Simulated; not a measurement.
# Cm2Cl6, PBE: a self-consistent calculation at fixed positions

Program: an electronic-structure code (development build), plane waves with its own PAW datasets. The cell is strained, with displaced atoms. It was generated, and needn't be a real material.

## Input

Lengths are in Å, energies in eV and positions fractional. Keys for the starting density, mixing and convergence are left out.

```yaml
crystal:
  lattice:
    - [3.677984, 6.373091, -0.001551]
    - [-3.679054, 6.373709, -0.001564]
    - [7.0e-06, -0.00102, 4.178695]
  atoms:
    - { symbol: Cm, position: [0.323638, 0.305532, 0.267918] }
    - { symbol: Cm, position: [0.676798, 0.660844, 0.833734] }
    - { symbol: Cl, position: [0.334173, 0.913636, 0.19394] }
    - { symbol: Cl, position: [0.055974, 0.303284, 0.69831] }
    - { symbol: Cl, position: [0.664711, 0.415569, 0.197309] }
    - { symbol: Cl, position: [0.647013, 0.039813, 0.853072] }
    - { symbol: Cl, position: [0.88297, 0.676405, 0.224279] }
    - { symbol: Cl, position: [0.31621, 0.603541, 0.712096] }
kpoints:
  mp_grid: { grid: [3, 3, 4], shift: [0.0, 0.0, 0.5] }
magnetization:
  spin_polarized: false
scf:
  occupations: { method: fermi_dirac }
  lower_state_search: "off"
hamiltonian:
  pseudopotentials: { kind: paw }
  xc: pbe
basis:
  ecutwfc: 420
```

## Result

- Free energy: -38869.8313 eV per cell, -4858.7289 eV per atom (its zero depends on the PAW datasets)
- Energy extrapolated to zero smearing: -38869.0981 eV per cell
- Valence electrons: 78
- k-points at the start of the run: 18
- Spin: not polarised

Electrons near each atom are the smooth valence density's integral over a sphere (radii in Å: Cm 1.40, Cl 1.28). The spheres may overlap, only waves up to 11 Å⁻¹ are summed, and the values aren't ionic charges.

| Atom | Electrons |
|---|---|
| Cm 1 | 15.33 |
| Cm 2 | 15.71 |
| Cl 3 | 6.22 |
| Cl 4 | 6.26 |
| Cl 5 | 6.33 |
| Cl 6 | 6.25 |
| Cl 7 | 6.44 |
| Cl 8 | 6.21 |

Long-wave Fourier components of the smooth valence density, as its integral over the cell times exp(-iG·r), in electrons:

| h k l | d, Å | Re | Im |
|---|---|---|---|
| 1 1 0 | 6.373 | -19.3 | -4.92 |
| 0 1 0 | 6.372 | -16.8 | 0.58 |
| 1 0 0 | 6.371 | -15.5 | 1.23 |
| 0 0 1 | 4.179 | 9.31 | -2.30 |
| 1 2 0 | 3.680 | 12.9 | 5.22 |
| 2 1 0 | 3.679 | 8.68 | -3.18 |
| 1 -1 0 | 3.679 | 15.7 | -1.75 |
| 1 1 -1 | 3.495 | -12.1 | -7.29 |
| 0 1 -1 | 3.495 | 13.4 | 7.36 |
| 1 0 -1 | 3.495 | 7.71 | 8.27 |
| 0 1 1 | 3.494 | -11.5 | 5.84 |
| 1 0 1 | 3.494 | -18.4 | 11.7 |
| 1 1 1 | 3.494 | 7.02 | -2.00 |
| 2 2 0 | 3.187 | -5.36 | -2.63 |

This state isn't known to be the ground state.
